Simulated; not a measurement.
# Ag2Si2Zn2, a composed functional: a self-consistent calculation at fixed positions

Program: an electronic-structure code (development build), plane waves with its own PAW datasets. The cell is a known structure type with other elements put in, then strained and with its atoms displaced. It was generated, and needn't be a real material.

## Input

Lengths are in Å, energies in eV and positions fractional. Keys for the starting density, mixing and convergence are left out.

```yaml
crystal:
  lattice:
    - [2.003201, 3.380661, 0.039499]
    - [-1.986566, 3.371057, -0.052986]
    - [0.204134, -0.017187, 8.518139]
  atoms:
    - { symbol: Ag, position: [0.961082, 0.979168, 0.002975] }
    - { symbol: Ag, position: [0.002894, 0.054155, 0.497439] }
    - { symbol: Si, position: [0.377577, 0.290325, 0.246969] }
    - { symbol: Si, position: [0.581, 0.720919, 0.769417] }
    - { symbol: Zn, position: [0.190093, 0.366347, 0.779237] }
    - { symbol: Zn, position: [0.70577, 0.626343, 0.276435] }
kpoints:
  mp_grid: { grid: [4, 4, 1], shift: [0, 0, 0] }
magnetization:
  spin_polarized: false
scf:
  occupations: { method: gaussian, width: 0.0858 }
hamiltonian:
  pseudopotentials: { kind: paw }
  xc: { exchange: pbesol, correlation: pbesol, exx: { coeff: 0.331 } }
basis:
  ecutwfc: 420
```

## Result

The hybrid ran on the mesh above. Its free energy and density were then corrected to a 5×5×2 mesh, by adding the change that a PBEsol run showed between the two meshes.

- Free energy: -22945.3504 eV per cell, -3824.2251 eV per atom (its zero depends on the PAW datasets)
- Valence electrons: 70
- k-points at the start of the run: 10
- Spin: not polarised

Electrons near each atom are the smooth valence density's integral over a sphere (radii in Å: Ag 1.40, Si 1.40, Zn 1.40). The spheres may overlap, only waves up to 11 Å⁻¹ are summed, and the values aren't ionic charges.

| Atom | Electrons |
|---|---|
| Ag 1 | 17.95 |
| Ag 2 | 17.90 |
| Si 3 | 3.32 |
| Si 4 | 3.44 |
| Zn 5 | 11.68 |
| Zn 6 | 11.61 |

Long-wave Fourier components of the smooth valence density, as its integral over the cell times exp(-iG·r), in electrons:

| h k l | d, Å | Re | Im |
|---|---|---|---|
| 0 0 1 | 8.511 | 0.68 | -0.68 |
| 0 0 2 | 4.255 | 7.87 | 7.13 |
| 1 0 0 | 3.440 | 25.8 | 3.09 |
| 0 1 0 | 3.425 | 13.7 | -3.08 |
| 1 1 0 | 3.376 | 11.6 | -4.59 |
| 1 0 1 | 3.233 | 15.4 | 5.58 |
| 0 1 -1 | 3.225 | -9.58 | 4.15 |
| 1 0 -1 | 3.148 | -14.3 | -4.23 |
| 1 1 -1 | 3.143 | 7.32 | 15.1 |
| 1 1 1 | 3.134 | -9.15 | 7.03 |
| 0 1 1 | 3.132 | 10.7 | 3.98 |
| 0 0 3 | 2.837 | -0.76 | -0.98 |
| 1 0 2 | 2.727 | 23.8 | 2.62 |
| 0 1 -2 | 2.726 | 33.0 | 1.60 |

This state isn't known to be the ground state.
